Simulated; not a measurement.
# NH3, a composed functional: a self-consistent calculation at fixed positions

Program: an electronic-structure code (development build), plane waves with its own PAW datasets. The system is an isolated atom, molecule or cluster in a periodic box.

## Input

Lengths are in Å, energies in eV and positions fractional. Keys for the starting density, mixing and convergence are left out.

```yaml
crystal:
  lattice:
    - [9.109907, 0.0, 0.0]
    - [0.0, 8.055235, 0.0]
    - [0.0, 0.0, 8.580819]
  atoms:
    - { symbol: "N", position: [0.49853457, 0.542808757, 0.492252181], spin: 1.0 }
    - { symbol: H, position: [0.429716668, 0.439793794, 0.502944658] }
    - { symbol: H, position: [0.555035529, 0.560206206, 0.589506836] }
    - { symbol: H, position: [0.570283332, 0.519743373, 0.410493164] }
kpoints:
  mp_grid: { grid: [1, 1, 1], shift: [0.0, 0.0, 0.0] }
magnetization:
  spin_polarized: true
scf:
  occupations: { method: gaussian, width: 0.0494 }
hamiltonian:
  pseudopotentials: { kind: paw }
  xc: { exchange: rpbe, correlation: lda }
basis:
  ecutwfc: 420
total_charge: -1
```

## Result

- Free energy: -444.8543 eV per cell, -111.2136 eV per atom (its zero depends on the PAW datasets)
- Energy extrapolated to zero smearing: -444.8472 eV per cell
- Valence electrons: 9
- k-points at the start of the run: 1
- Spin: collinear, with every site's spin moment under 0.01 μB

Electrons near each atom are the smooth valence density's integral over a sphere (radii in Å: N 1.02, H 0.66). The spheres may overlap, only waves up to 11 Å⁻¹ are summed, and the values aren't ionic charges.

| Atom | Electrons |
|---|---|
| N 1 | 5.49 |
| H 2 | 0.92 |
| H 3 | 1.02 |
| H 4 | 1.05 |

Long-wave Fourier components of the smooth valence density, as its integral over the cell times exp(-iG·r), in electrons:

| h k l | d, Å | Re | Im |
|---|---|---|---|
| 1 0 0 | 9.110 | -7.46 | 0.28 |
| 0 0 1 | 8.581 | -7.36 | -0.23 |
| 0 1 0 | 8.055 | -7.28 | 1.43 |
| 1 0 1 | 6.246 | 6.86 | 0.14 |
| 1 0 -1 | 6.246 | 6.80 | -0.31 |
| 1 1 0 | 6.035 | 6.48 | -1.65 |
| 1 -1 0 | 6.035 | 6.87 | 1.21 |
| 0 1 1 | 5.873 | 6.59 | -1.12 |
| 0 1 -1 | 5.873 | 6.60 | -1.60 |
| 1 1 1 | 4.936 | -6.01 | 1.16 |
| 1 1 -1 | 4.936 | -5.94 | 1.67 |
| 1 -1 1 | 4.936 | -6.30 | -1.38 |
| 1 -1 -1 | 4.936 | -6.24 | -1.02 |
| 2 0 0 | 4.555 | 5.93 | -0.31 |

This state isn't known to be the ground state.
